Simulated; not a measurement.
# Ti3NbMnS7, PBE: a self-consistent calculation at fixed positions

Program: an electronic-structure code (development build), plane waves with its own PAW datasets. The cell is a crystal's, with a point defect. It was generated, and needn't be a real material.

## Input

Lengths are in Å, energies in eV and positions fractional. Keys for the starting density, mixing and convergence are left out.

```yaml
crystal:
  lattice:
    - [-0.036779, 3.5008, 0.005501]
    - [5.729361, -1.810228, 0.010495]
    - [2.641176, -0.043766, -10.284004]
  atoms:
    - { symbol: Ti, position: [0.145083, 0.245721, 0.073465] }
    - { symbol: Nb, position: [0.851789, 0.720827, 0.909803] }
    - { symbol: Ti, position: [0.337295, 0.629021, 0.334809] }
    - { symbol: Ti, position: [0.712171, 0.375095, 0.645772] }
    - { symbol: Mn, position: [0.940379, 0.974368, 0.51145] }
    - { symbol: S, position: [0.916706, 0.92623, 0.276667] }
    - { symbol: S, position: [0.026909, 0.050615, 0.701513] }
    - { symbol: S, position: [0.196776, 0.512148, 0.853898] }
    - { symbol: S, position: [0.699494, 0.488694, 0.137206] }
    - { symbol: S, position: [0.378508, 0.731129, 0.548259] }
    - { symbol: S, position: [0.626665, 0.268512, 0.454447] }
    - { symbol: S, position: [0.466948, 0.987296, 0.003975] }
kpoints:
  mp_grid: { grid: [5, 3, 2], shift: [0.0, 0.0, 0.5] }
magnetization:
  spin_polarized: false
scf:
  occupations: { method: fermi_dirac }
  lower_state_search: "off"
hamiltonian:
  pseudopotentials: { kind: paw }
  xc: pbe
basis:
  ecutwfc: 420
```

## Result

- Free energy: -22274.5003 eV per cell, -1856.2084 eV per atom (its zero depends on the PAW datasets)
- Energy extrapolated to zero smearing: -22274.3154 eV per cell
- Valence electrons: 106
- k-points at the start of the run: 15
- Spin: not polarised

Electrons near each atom are the smooth valence density's integral over a sphere (radii in Å: Ti 1.40, Nb 1.40, Mn 1.40, S 1.32). The spheres may overlap, only waves up to 11 Å⁻¹ are summed, and the values aren't ionic charges.

| Atom | Electrons |
|---|---|
| Ti 1 | 11.08 |
| Nb 2 | 11.63 |
| Ti 3 | 10.85 |
| Ti 4 | 10.88 |
| Mn 5 | 15.21 |
| S 6 | 5.48 |
| S 7 | 5.56 |
| S 8 | 5.73 |
| S 9 | 5.51 |
| S 10 | 5.69 |
| S 11 | 5.53 |
| S 12 | 5.40 |

Long-wave Fourier components of the smooth valence density, as its integral over the cell times exp(-iG·r), in electrons:

| h k l | d, Å | Re | Im |
|---|---|---|---|
| 0 0 1 | 10.290 | -7.33 | 1.69 |
| 0 1 0 | 5.534 | 0.47 | 3.55 |
| 0 1 1 | 5.468 | -6.79 | -1.41 |
| 0 0 2 | 5.145 | 18.1 | -3.02 |
| 0 1 -1 | 4.439 | -10.3 | -1.51 |
| 0 1 2 | 4.339 | -10.2 | -5.57 |
| 0 0 3 | 3.430 | 2.42 | 5.37 |
| 0 1 -2 | 3.376 | 34.2 | 1.68 |
| 1 -1 0 | 3.356 | 15.0 | 2.44 |
| 1 0 0 | 3.319 | 11.9 | 5.34 |
| 0 1 3 | 3.303 | -27.8 | -3.69 |
| 1 -1 -1 | 3.267 | -8.80 | -1.08 |
| 1 0 1 | 3.226 | -9.41 | -1.59 |
| 1 -1 1 | 3.120 | 11.5 | -5.60 |

This state isn't known to be the ground state.
